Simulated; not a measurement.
# Ru2As4, PBE: a self-consistent calculation at fixed positions

Program: an electronic-structure code (development build), plane waves with its own PAW datasets. The cell is disordered. It was generated, and needn't be a real material.

## Input

Lengths are in Å, energies in eV and positions fractional. Keys for the starting density, mixing and convergence are left out.

```yaml
crystal:
  lattice:
    - [4.379636, -1.186532, 0.454802]
    - [0.892448, 4.903401, 0.031874]
    - [-0.160947, -0.577148, 4.841154]
  atoms:
    - { symbol: Ru, position: [0.781165, 0.192548, 0.326634] }
    - { symbol: Ru, position: [0.270364, 0.427448, 0.627694] }
    - { symbol: As, position: [0.71395, 0.856948, 0.729081] }
    - { symbol: As, position: [0.519087, 0.569382, 0.107863] }
    - { symbol: As, position: [0.015522, 0.708712, 0.283102] }
    - { symbol: As, position: [0.300744, 0.082924, 0.031899] }
kpoints:
  mp_grid: { grid: [4, 4, 4], shift: [0.5, 0.5, 0.5] }
magnetization:
  spin_polarized: false
scf:
  occupations: { method: fermi_dirac, width: 0.0118 }
  lower_state_search: "off"
hamiltonian:
  pseudopotentials: { kind: paw }
  xc: pbe
basis:
  ecutwfc: 420
```

## Result

- Free energy: -31177.7930 eV per cell, -5196.2988 eV per atom (its zero depends on the PAW datasets)
- Energy extrapolated to zero smearing: -31177.7915 eV per cell
- Valence electrons: 92
- k-points at the start of the run: 32
- Spin: not polarised

Electrons near each atom are the smooth valence density's integral over a sphere (radii in Å: Ru 1.40, As 1.40). The spheres may overlap, only waves up to 11 Å⁻¹ are summed, and the values aren't ionic charges.

| Atom | Electrons |
|---|---|
| Ru 1 | 15.01 |
| Ru 2 | 14.86 |
| As 3 | 14.03 |
| As 4 | 14.26 |
| As 5 | 14.25 |
| As 6 | 14.14 |

Long-wave Fourier components of the smooth valence density, as its integral over the cell times exp(-iG·r), in electrons:

| h k l | d, Å | Re | Im |
|---|---|---|---|
| 0 1 0 | 4.937 | -2.99 | 3.07 |
| 0 0 1 | 4.826 | 2.73 | -12.3 |
| 1 0 0 | 4.526 | -5.76 | 0.45 |
| 0 1 -1 | 3.655 | 8.51 | -0.20 |
| 1 -1 0 | 3.465 | 12.2 | 5.81 |
| 1 0 1 | 3.459 | -9.29 | -16.2 |
| 0 1 1 | 3.278 | 4.25 | 6.23 |
| 1 1 0 | 3.222 | -3.17 | 13.7 |
| 1 0 -1 | 3.163 | -16.8 | 0.60 |
| 1 -1 1 | 3.030 | -8.82 | 0.13 |
| 1 1 -1 | 2.688 | 2.65 | 1.26 |
| 1 1 1 | 2.670 | -5.15 | -38.3 |
| 1 -1 -1 | 2.639 | 25.1 | -25.4 |
| 0 2 0 | 2.469 | -0.64 | -9.00 |

This state isn't known to be the ground state.
